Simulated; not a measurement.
# Tb3DyAu4Si4, a composed functional: a self-consistent calculation at fixed positions

Program: an electronic-structure code (development build), plane waves with its own PAW datasets. The cell is a crystal's, with a point defect. It was generated, and needn't be a real material.

## Input

Lengths are in Å, energies in eV and positions fractional. Keys for the starting density, mixing and convergence are left out.

```yaml
crystal:
  lattice:
    - [6.962986, -0.183497, 0.050701]
    - [-0.111752, 4.254123, -0.004579]
    - [0.053513, -0.007936, 7.505174]
  atoms:
    - { symbol: Tb, position: [0.001971, 0.260308, 0.680346] }
    - { symbol: Tb, position: [0.497332, 0.777104, 0.171081] }
    - { symbol: Tb, position: [0.495259, 0.256099, 0.831539] }
    - { symbol: Dy, position: [0.991404, 0.756855, 0.332141] }
    - { symbol: Au, position: [0.204144, 0.238463, 0.14311] }
    - { symbol: Au, position: [0.290841, 0.761838, 0.642089] }
    - { symbol: Au, position: [0.710625, 0.255057, 0.353404] }
    - { symbol: Au, position: [0.798238, 0.740532, 0.85508] }
    - { symbol: Si, position: [0.3022, 0.236167, 0.414975] }
    - { symbol: Si, position: [0.192145, 0.732097, 0.911318] }
    - { symbol: Si, position: [0.797494, 0.25247, 0.092136] }
    - { symbol: Si, position: [0.70275, 0.74729, 0.582989] }
kpoints:
  mp_grid: { grid: [3, 4, 3], shift: [0.5, 0.5, 0.0] }
magnetization:
  spin_polarized: false
scf:
  occupations: { method: fermi_dirac, width: 0.1317 }
hamiltonian:
  pseudopotentials: { kind: paw }
  xc: { exchange: r2scan, correlation: pbe }
basis:
  ecutwfc: 500
```

## Result

- Free energy: -95669.0767 eV per cell, -7972.4231 eV per atom (its zero depends on the PAW datasets)
- Energy extrapolated to zero smearing: -95668.6377 eV per cell
- Valence electrons: 169
- k-points at the start of the run: 18
- Spin: not polarised

Electrons near each atom are the smooth valence density's integral over a sphere (radii in Å: Tb 1.40, Dy 1.40, Au 1.40, Si 1.40). The spheres may overlap, only waves up to 11 Å⁻¹ are summed, and the values aren't ionic charges.

| Atom | Electrons |
|---|---|
| Tb 1 | 16.96 |
| Tb 2 | 16.95 |
| Tb 3 | 16.94 |
| Dy 4 | 18.01 |
| Au 5 | 18.26 |
| Au 6 | 18.30 |
| Au 7 | 18.37 |
| Au 8 | 18.28 |
| Si 9 | 3.83 |
| Si 10 | 3.93 |
| Si 11 | 4.14 |
| Si 12 | 3.85 |

Long-wave Fourier components of the smooth valence density, as its integral over the cell times exp(-iG·r), in electrons:

| h k l | d, Å | Re | Im |
|---|---|---|---|
| 0 0 1 | 7.505 | 0.26 | -0.68 |
| 1 0 0 | 6.955 | 2.57 | 0.04 |
| 1 0 1 | 5.138 | -14.8 | -0.48 |
| 1 0 -1 | 5.065 | -18.0 | -0.68 |
| 0 1 0 | 4.250 | 2.34 | 0.84 |
| 0 0 2 | 3.752 | -40.3 | 2.07 |
| 1 -1 0 | 3.714 | -1.41 | -4.62 |
| 0 1 -1 | 3.700 | -0.55 | 2.10 |
| 0 1 1 | 3.696 | 1.22 | -6.45 |
| 1 1 0 | 3.544 | -2.98 | -1.59 |
| 2 0 0 | 3.478 | 2.26 | 2.84 |
| 1 -1 1 | 3.341 | 24.1 | 1.64 |
| 1 0 2 | 3.322 | -45.3 | 1.26 |
| 1 -1 -1 | 3.317 | 24.7 | 0.14 |

This state isn't known to be the ground state.
